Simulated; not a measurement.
# Ag3Sc, PBEsol: a self-consistent calculation at fixed positions

Program: an electronic-structure code (development build), plane waves with its own PAW datasets. The cell is a crystal's, with a point defect. It was generated, and needn't be a real material.

## Input

Lengths are in Å, energies in eV and positions fractional. Keys for the starting density, mixing and convergence are left out.

```yaml
crystal:
  lattice:
    - [-0.01002, -0.052917, 4.007718]
    - [3.129272, -3.267148, 2.038515]
    - [3.173048, 3.300905, -2.054705]
  atoms:
    - { symbol: Ag, position: [0.451859, 0.813572, 0.536526] }
    - { symbol: Ag, position: [0.305031, 0.37938, 0.871794] }
    - { symbol: Ag, position: [0.59081, 0.215516, 0.35471] }
    - { symbol: Sc, position: [0.101303, 0.970446, 0.024995] }
kpoints:
  mp_grid: { grid: [5, 4, 4], shift: [0.0, 0.0, 0.5] }
magnetization:
  spin_polarized: false
scf:
  occupations: { method: fermi_dirac }
  lower_state_search: "off"
hamiltonian:
  pseudopotentials: { kind: paw }
  xc: pbesol
basis:
  ecutwfc: 420
```

## Result

- Free energy: -24676.7527 eV per cell, -6169.1882 eV per atom (its zero depends on the PAW datasets)
- Energy extrapolated to zero smearing: -24676.7129 eV per cell
- Valence electrons: 68
- k-points at the start of the run: 40
- Spin: not polarised

Electrons near each atom are the smooth valence density's integral over a sphere (radii in Å: Ag 1.40, Sc 1.40). The spheres may overlap, only waves up to 11 Å⁻¹ are summed, and the values aren't ionic charges.

| Atom | Electrons |
|---|---|
| Ag 1 | 18.15 |
| Ag 2 | 18.25 |
| Ag 3 | 18.31 |
| Sc 4 | 9.66 |

Long-wave Fourier components of the smooth valence density, as its integral over the cell times exp(-iG·r), in electrons:

| h k l | d, Å | Re | Im |
|---|---|---|---|
| 0 0 1 | 4.553 | -5.84 | 1.10 |
| 0 1 0 | 4.506 | 6.16 | -10.1 |
| 1 1 -1 | 3.453 | -3.01 | 20.2 |
| 1 0 -1 | 3.389 | 6.56 | -15.4 |
| 1 1 0 | 3.374 | 4.04 | 8.75 |
| 1 0 0 | 3.373 | -23.5 | -13.6 |
| 0 1 -1 | 3.257 | -0.78 | -0.11 |
| 0 1 1 | 3.151 | -13.1 | -17.9 |
| 1 1 -2 | 2.381 | 26.5 | -12.4 |
| 1 2 -1 | 2.363 | -6.22 | 1.55 |
| 1 0 -2 | 2.339 | -4.50 | 2.03 |
| 1 0 1 | 2.324 | 27.2 | -8.32 |
| 1 2 0 | 2.317 | 32.5 | -11.2 |
| 1 -1 0 | 2.316 | -1.31 | 1.34 |

This state isn't known to be the ground state.
